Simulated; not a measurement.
# Ga8Sn6, a composed functional: a self-consistent calculation at fixed positions

Program: an electronic-structure code (development build), plane waves with its own PAW datasets. The cell is a known structure type with other elements put in, at an estimated volume. It was generated, and needn't be a real material.

## Input

Lengths are in Å, energies in eV and positions fractional. Keys for the starting density, mixing and convergence are left out.

```yaml
crystal:
  lattice:
    - [-4.200635, 4.200635, 4.200635]
    - [4.200635, -4.200635, 4.200635]
    - [4.200635, 4.200635, -4.200635]
  atoms:
    - { symbol: Ga, position: [0.166, 0.166, 0.166] }
    - { symbol: Ga, position: [0.834, 0.5, 0.0] }
    - { symbol: Ga, position: [0.5, 0.0, 0.334] }
    - { symbol: Ga, position: [0.0, 0.834, 0.5] }
    - { symbol: Ga, position: [0.334, 0.5, 0.0] }
    - { symbol: Ga, position: [0.666, 0.666, 0.666] }
    - { symbol: Ga, position: [0.0, 0.334, 0.5] }
    - { symbol: Ga, position: [0.5, 0.0, 0.834] }
    - { symbol: Sn, position: [0.25, 0.625, 0.375] }
    - { symbol: Sn, position: [0.375, 0.25, 0.625] }
    - { symbol: Sn, position: [0.75, 0.875, 0.125] }
    - { symbol: Sn, position: [0.125, 0.75, 0.875] }
    - { symbol: Sn, position: [0.625, 0.375, 0.25] }
    - { symbol: Sn, position: [0.875, 0.125, 0.75] }
kpoints:
  mp_grid: { grid: [3, 3, 3], shift: [0.0, 0.0, 0.0] }
magnetization:
  spin_polarized: false
scf:
  occupations: { method: fermi_dirac }
  lower_state_search: "off"
hamiltonian:
  pseudopotentials: { kind: paw }
  xc: { exchange: { rpbe: 0.56, slater: 0.44 }, correlation: lda }
basis:
  ecutwfc: 420
```

## Result

- Free energy: -66156.5826 eV per cell, -4725.4702 eV per atom (its zero depends on the PAW datasets)
- Energy extrapolated to zero smearing: -66156.4880 eV per cell
- Valence electrons: 188
- k-points at the start of the run: 4
- Spin: not polarised

Electrons near each atom are the smooth valence density's integral over a sphere (radii in Å: Ga 1.40, Sn 1.40). The spheres may overlap, only waves up to 11 Å⁻¹ are summed, and the values aren't ionic charges.

| Atom | Electrons |
|---|---|
| Ga 1 | 12.03 |
| Ga 2 | 12.03 |
| Ga 3 | 12.03 |
| Ga 4 | 12.03 |
| Ga 5 | 12.03 |
| Ga 6 | 12.03 |
| Ga 7 | 12.03 |
| Ga 8 | 12.03 |
| Sn 9 | 12.26 |
| Sn 10 | 12.26 |
| Sn 11 | 12.26 |
| Sn 12 | 12.26 |
| Sn 13 | 12.26 |
| Sn 14 | 12.26 |

Long-wave Fourier components of the smooth valence density, as its integral over the cell times exp(-iG·r), in electrons:

| h k l | d, Å | Re | Im |
|---|---|---|---|
| 0 1 1 | 3.430 | -10.9 | 8.72 |
| 0 1 -2 | 3.430 | -10.9 | 8.72 |
| 1 0 1 | 3.430 | -10.9 | 8.72 |
| 1 0 -2 | 3.430 | 10.9 | -8.72 |
| 1 -2 0 | 3.430 | -10.9 | 8.72 |
| 1 -2 1 | 3.430 | 10.9 | -8.72 |
| 2 -1 0 | 3.430 | 10.9 | 8.72 |
| 2 -1 -1 | 3.430 | 10.9 | 8.72 |
| 0 2 -1 | 3.430 | 10.9 | 8.72 |
| 1 1 0 | 3.430 | -10.9 | 8.72 |
| 1 1 -2 | 3.430 | 10.9 | -8.72 |
| 2 0 -1 | 3.430 | -10.9 | -8.72 |
| 0 0 2 | 2.970 | 2.16 | 0.00 |
| 0 2 0 | 2.970 | 2.16 | 0.00 |

This state isn't known to be the ground state.
